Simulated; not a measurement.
# Te4Ag4Rb4, r2SCAN: a self-consistent calculation at fixed positions

Program: an electronic-structure code (development build), plane waves with its own PAW datasets. The cell is a known structure type with other elements put in, at an estimated volume. It was generated, and needn't be a real material.

## Input

Lengths are in Å, energies in eV and positions fractional. Keys for the starting density, mixing and convergence are left out.

```yaml
crystal:
  lattice:
    - [0.0, 0.0, 6.511121]
    - [5.669127, -5.669127, 3.25556]
    - [5.669127, 5.669127, -3.25556]
  atoms:
    - { symbol: Te, position: [0.242, 0.7836, 0.7836] }
    - { symbol: Te, position: [0.9744, 0.7836, 0.2164] }
    - { symbol: Te, position: [0.242, 0.2164, 0.2164] }
    - { symbol: Te, position: [0.5416, 0.2164, 0.7836] }
    - { symbol: Ag, position: [0.1048, 0.5, 0.2096] }
    - { symbol: Ag, position: [0.3952, 0.2096, 0.5] }
    - { symbol: Ag, position: [0.3952, 0.5, 0.7904] }
    - { symbol: Ag, position: [0.1048, 0.7904, 0.5] }
    - { symbol: Rb, position: [0.7554, 0.1851, 0.1851] }
    - { symbol: Rb, position: [0.0595, 0.1851, 0.8149] }
    - { symbol: Rb, position: [0.7554, 0.8149, 0.8149] }
    - { symbol: Rb, position: [0.4297, 0.8149, 0.1851] }
kpoints:
  mp_grid: { grid: [3, 3, 3], shift: [0.0, 0.5, 0.5] }
magnetization:
  spin_polarized: false
scf:
  occupations: { method: fermi_dirac, width: 0.0932 }
  lower_state_search: "off"
hamiltonian:
  pseudopotentials: { kind: paw }
  xc: r2scan
basis:
  ecutwfc: 500
```

## Result

- Free energy: -71506.4255 eV per cell, -5958.8688 eV per atom (its zero depends on the PAW datasets)
- Energy extrapolated to zero smearing: -71506.4254 eV per cell
- Valence electrons: 176
- k-points at the start of the run: 6
- Spin: not polarised

Electrons near each atom are the smooth valence density's integral over a sphere (radii in Å: Te 1.40, Ag 1.40, Rb 1.40). The spheres may overlap, only waves up to 11 Å⁻¹ are summed, and the values aren't ionic charges.

| Atom | Electrons |
|---|---|
| Te 1 | 14.72 |
| Te 2 | 14.72 |
| Te 3 | 14.72 |
| Te 4 | 14.72 |
| Ag 5 | 18.59 |
| Ag 6 | 18.59 |
| Ag 7 | 18.59 |
| Ag 8 | 18.59 |
| Rb 9 | 7.54 |
| Rb 10 | 7.54 |
| Rb 11 | 7.54 |
| Rb 12 | 7.54 |

Long-wave Fourier components of the smooth valence density, as the integral over the cell of the density times exp(-iG·r), in electrons:

| h k l | d, Å | Re | Im |
|---|---|---|---|
| 0 0 1 | 8.017 | -1.77 | 0.00 |
| 0 1 0 | 8.017 | -1.77 | 0.00 |
| 0 1 1 | 5.669 | -10.1 | 0.00 |
| 0 1 -1 | 5.669 | -10.1 | 0.00 |
| 1 0 0 | 5.646 | 2.30 | -54.2 |
| 1 0 -1 | 5.646 | 2.30 | 54.2 |
| 1 1 0 | 5.646 | 2.30 | 54.2 |
| 1 1 -1 | 5.646 | 2.30 | -54.2 |
| 0 0 2 | 4.009 | -54.4 | 0.00 |
| 0 2 0 | 4.009 | -54.4 | 0.00 |
| 1 0 1 | 4.001 | -0.93 | -23.2 |
| 1 0 -2 | 4.001 | -0.93 | 23.2 |
| 1 1 1 | 4.001 | -0.93 | 23.2 |
| 1 1 -2 | 4.001 | -0.93 | -23.2 |

This state isn't known to be the ground state.
